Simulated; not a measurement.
# TiS2Nb, r2SCAN: a self-consistent calculation at fixed positions

Program: an electronic-structure code (development build), plane waves with its own PAW datasets. The cell is a known structure type with other elements put in, then strained and with its atoms displaced. It was generated, and needn't be a real material.

## Input

Lengths are in Å, energies in eV and positions fractional. Keys for the starting density, mixing and convergence are left out.

```yaml
crystal:
  lattice:
    - [1.802688, 3.081492, -0.071374]
    - [-1.582937, 2.954618, -0.104896]
    - [0.059967, -0.182059, 6.520706]
  atoms:
    - { symbol: Ti, position: [0.086191, 0.93228, 0.974067] }
    - { symbol: S, position: [0.351333, 0.2657, 0.243129] }
    - { symbol: S, position: [0.70928, 0.661005, 0.715508] }
    - { symbol: Nb, position: [0.04936, 0.95151, 0.478195] }
kpoints:
  mp_grid: { grid: [6, 6, 3], shift: [0.0, 0.0, 0.0] }
magnetization:
  spin_polarized: false
scf:
  occupations: { method: tetrahedron }
  lower_state_search: "off"
hamiltonian:
  pseudopotentials: { kind: paw }
  xc: r2scan
basis:
  ecutwfc: 500
```

## Result

- Free energy: -8884.2484 eV per cell, -2221.0621 eV per atom (its zero depends on the PAW datasets)
- Valence electrons: 37
- k-points at the start of the run: 56
- Spin: not polarised

Electrons near each atom are the smooth valence density's integral over a sphere (radii in Å: Ti 1.40, S 1.32, Nb 1.40). The spheres may overlap, only waves up to 11 Å⁻¹ are summed, and the values aren't ionic charges.

| Atom | Electrons |
|---|---|
| Ti 1 | 10.81 |
| S 2 | 5.66 |
| S 3 | 5.64 |
| Nb 4 | 11.49 |

Long-wave Fourier components of the smooth valence density, as its integral over the cell times exp(-iG·r), in electrons:

| h k l | d, Å | Re | Im |
|---|---|---|---|
| 0 0 1 | 6.511 | -1.44 | 0.09 |
| 0 0 2 | 3.256 | 8.74 | 2.97 |
| 1 0 0 | 3.044 | 10.6 | -5.47 |
| 1 1 0 | 3.008 | 10.2 | -1.05 |
| 0 1 0 | 2.856 | 10.9 | 4.43 |
| 1 1 -1 | 2.793 | -2.47 | -0.78 |
| 1 0 -1 | 2.768 | 3.63 | -3.06 |
| 1 0 1 | 2.748 | -3.58 | -1.23 |
| 1 1 1 | 2.672 | 3.81 | 0.07 |
| 0 1 -1 | 2.661 | 4.53 | 1.11 |
| 0 1 1 | 2.572 | -2.99 | -0.06 |
| 1 1 -2 | 2.276 | 11.8 | -4.21 |
| 1 0 -2 | 2.234 | 7.96 | -7.00 |
| 1 0 2 | 2.213 | 11.2 | -1.24 |

This state isn't known to be the ground state.
